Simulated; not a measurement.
# Si4O8, LDA: a self-consistent calculation at fixed positions

Program: an electronic-structure code (development build), plane waves with its own PAW datasets. The cell matches entry 9006295 of the Crystallography Open Database, at 1.022 times its volume per atom.

## Input

Lengths are in Å, energies in eV and positions fractional. Keys for the starting density, mixing and convergence are left out.

```yaml
crystal:
  lattice:
    - [3.45075405, 3.71507699, 0.0]
    - [3.45075405, -3.71507699, 0.0]
    - [1.39558279, 0.0, -6.61198182]
  atoms:
    - { symbol: Si, position: [0.01054, 0.01054, 0.76505] }
    - { symbol: Si, position: [0.98946, 0.98946, 0.23495] }
    - { symbol: Si, position: [0.18263, 0.43871, 0.4219] }
    - { symbol: Si, position: [0.56129, 0.81737, 0.5781] }
    - { symbol: O, position: [0.45864, 0.54136, 0.5] }
    - { symbol: O, position: [0.94815, 0.05185, 0.0] }
    - { symbol: O, position: [0.31661, 0.93945, 0.70764] }
    - { symbol: O, position: [0.06055, 0.68339, 0.29236] }
    - { symbol: O, position: [0.97558, 0.29306, 0.62223] }
    - { symbol: O, position: [0.70694, 0.02442, 0.37777] }
    - { symbol: O, position: [0.22569, 0.20415, 0.27949] }
    - { symbol: O, position: [0.79585, 0.77431, 0.72051] }
kpoints:
  mp_grid: { grid: [4, 4, 3], shift: [0.5, 0.5, 0.0] }
magnetization:
  spin_polarized: false
scf:
  occupations: { method: fermi_dirac }
  lower_state_search: "off"
hamiltonian:
  pseudopotentials: { kind: paw }
  xc: lda
basis:
  ecutwfc: 420
```

## Result

- Free energy: -6889.8751 eV per cell, -574.1563 eV per atom (its zero depends on the PAW datasets)
- Energy extrapolated to zero smearing: -6889.8751 eV per cell
- Valence electrons: 64
- k-points at the start of the run: 16
- Spin: not polarised

Electrons near each atom are the smooth valence density's integral over a sphere (radii in Å: Si 1.40, O 0.95). The spheres may overlap, only waves up to 11 Å⁻¹ are summed, and the values aren't ionic charges.

| Atom | Electrons |
|---|---|
| Si 1 | 7.04 |
| Si 2 | 7.04 |
| Si 3 | 7.02 |
| Si 4 | 7.02 |
| O 5 | 5.92 |
| O 6 | 5.94 |
| O 7 | 5.94 |
| O 8 | 5.94 |
| O 9 | 5.92 |
| O 10 | 5.92 |
| O 11 | 5.91 |
| O 12 | 5.91 |

Long-wave Fourier components of the smooth valence density, as its integral over the cell times exp(-iG·r), in electrons:

| h k l | d, Å | Re | Im |
|---|---|---|---|
| 0 0 1 | 6.612 | -17.8 | 0.00 |
| 0 1 0 | 4.997 | 12.4 | 1.83 |
| 1 0 0 | 4.997 | 12.4 | -1.83 |
| 0 1 1 | 4.317 | 2.13 | 1.15 |
| 1 0 1 | 4.317 | 2.13 | -1.15 |
| 0 1 -1 | 3.722 | 11.6 | -3.57 |
| 1 0 -1 | 3.722 | 11.6 | 3.57 |
| 1 -1 0 | 3.715 | 9.75 | 9.24 |
| 0 0 2 | 3.306 | -8.14 | 0.00 |
| 1 1 1 | 3.295 | 16.9 | 0.00 |
| 1 -1 1 | 3.239 | 2.75 | -5.66 |
| 1 -1 -1 | 3.239 | 2.75 | -5.66 |
| 0 1 2 | 2.974 | -6.59 | -3.45 |
| 1 0 2 | 2.974 | -6.59 | 3.45 |

This state isn't known to be the ground state.
